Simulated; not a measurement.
# Ca2Ti2Si2O10, r2SCAN: a self-consistent calculation at fixed positions

Program: an electronic-structure code (development build), plane waves with its own PAW datasets. The cell matches entry 9001328 of the Crystallography Open Database, at 1.014 times its volume per atom.

## Input

Lengths are in Å, energies in eV and positions fractional. Keys for the starting density, mixing and convergence are left out.

```yaml
crystal:
  lattice:
    - [3.28469187, 4.37037849, 0.0]
    - [3.28469187, -4.37037849, 0.0]
    - [2.85169331, 0.0, -6.47790672]
  atoms:
    - { symbol: Ca, position: [0.1678, 0.8322, 0.25] }
    - { symbol: Ca, position: [0.8322, 0.1678, 0.75] }
    - { symbol: Ti, position: [0.5, 0.5, 0.0] }
    - { symbol: Ti, position: [0.5, 0.5, 0.5] }
    - { symbol: Si, position: [0.1828, 0.8172, 0.75] }
    - { symbol: Si, position: [0.8172, 0.1828, 0.25] }
    - { symbol: O, position: [0.5727, 0.4273, 0.75] }
    - { symbol: O, position: [0.4273, 0.5727, 0.25] }
    - { symbol: O, position: [0.2508, 0.1192, 0.5887] }
    - { symbol: O, position: [0.8808, 0.7492, 0.9113] }
    - { symbol: O, position: [0.7492, 0.8808, 0.4113] }
    - { symbol: O, position: [0.1192, 0.2508, 0.0887] }
    - { symbol: O, position: [0.3927, 0.8143, 0.8813] }
    - { symbol: O, position: [0.1857, 0.6073, 0.6187] }
    - { symbol: O, position: [0.6073, 0.1857, 0.1187] }
    - { symbol: O, position: [0.8143, 0.3927, 0.3813] }
kpoints:
  mp_grid: { grid: [4, 4, 3], shift: [0.5, 0.5, 0.5] }
magnetization:
  spin_polarized: false
scf:
  occupations: { method: fermi_dirac }
  lower_state_search: "off"
hamiltonian:
  pseudopotentials: { kind: paw }
  xc: r2scan
basis:
  ecutwfc: 500
```

## Result

- Free energy: -15643.2248 eV per cell, -977.7015 eV per atom (its zero depends on the PAW datasets)
- Energy extrapolated to zero smearing: -15643.2248 eV per cell
- Valence electrons: 112
- k-points at the start of the run: 16
- Spin: not polarised

Electrons near each atom are the smooth valence density's integral over a sphere (radii in Å: Ca 1.40, Ti 1.40, Si 1.40, O 0.95). The spheres may overlap, only waves up to 11 Å⁻¹ are summed, and the values aren't ionic charges.

| Atom | Electrons |
|---|---|
| Ca 1 | 8.50 |
| Ca 2 | 8.50 |
| Ti 3 | 11.86 |
| Ti 4 | 11.86 |
| Si 5 | 6.97 |
| Si 6 | 6.97 |
| O 7 | 5.81 |
| O 8 | 5.81 |
| O 9 | 5.87 |
| O 10 | 5.87 |
| O 11 | 5.87 |
| O 12 | 5.87 |
| O 13 | 5.88 |
| O 14 | 5.88 |
| O 15 | 5.88 |
| O 16 | 5.88 |

Long-wave Fourier components of the smooth valence density, as its integral over the cell times exp(-iG·r), in electrons:

| h k l | d, Å | Re | Im |
|---|---|---|---|
| 0 1 0 | 4.954 | -15.7 | 0.00 |
| 1 0 0 | 4.954 | -15.7 | 0.00 |
| 0 1 1 | 4.773 | 3.30 | 0.00 |
| 1 0 1 | 4.773 | -3.30 | 0.00 |
| 1 -1 0 | 4.370 | 10.2 | 0.00 |
| 1 -1 1 | 3.623 | 0.42 | 0.00 |
| 1 -1 -1 | 3.623 | -0.42 | 0.00 |
| 0 1 -1 | 3.425 | 1.42 | 0.00 |
| 1 0 -1 | 3.425 | -1.42 | 0.00 |
| 0 1 2 | 3.250 | -27.7 | 0.00 |
| 1 0 2 | 3.250 | -27.7 | 0.00 |
| 0 0 2 | 3.239 | 1.07 | 0.00 |
| 1 1 0 | 3.006 | 28.7 | 0.00 |
| 1 1 2 | 2.849 | -7.13 | 0.00 |

This state isn't known to be the ground state.
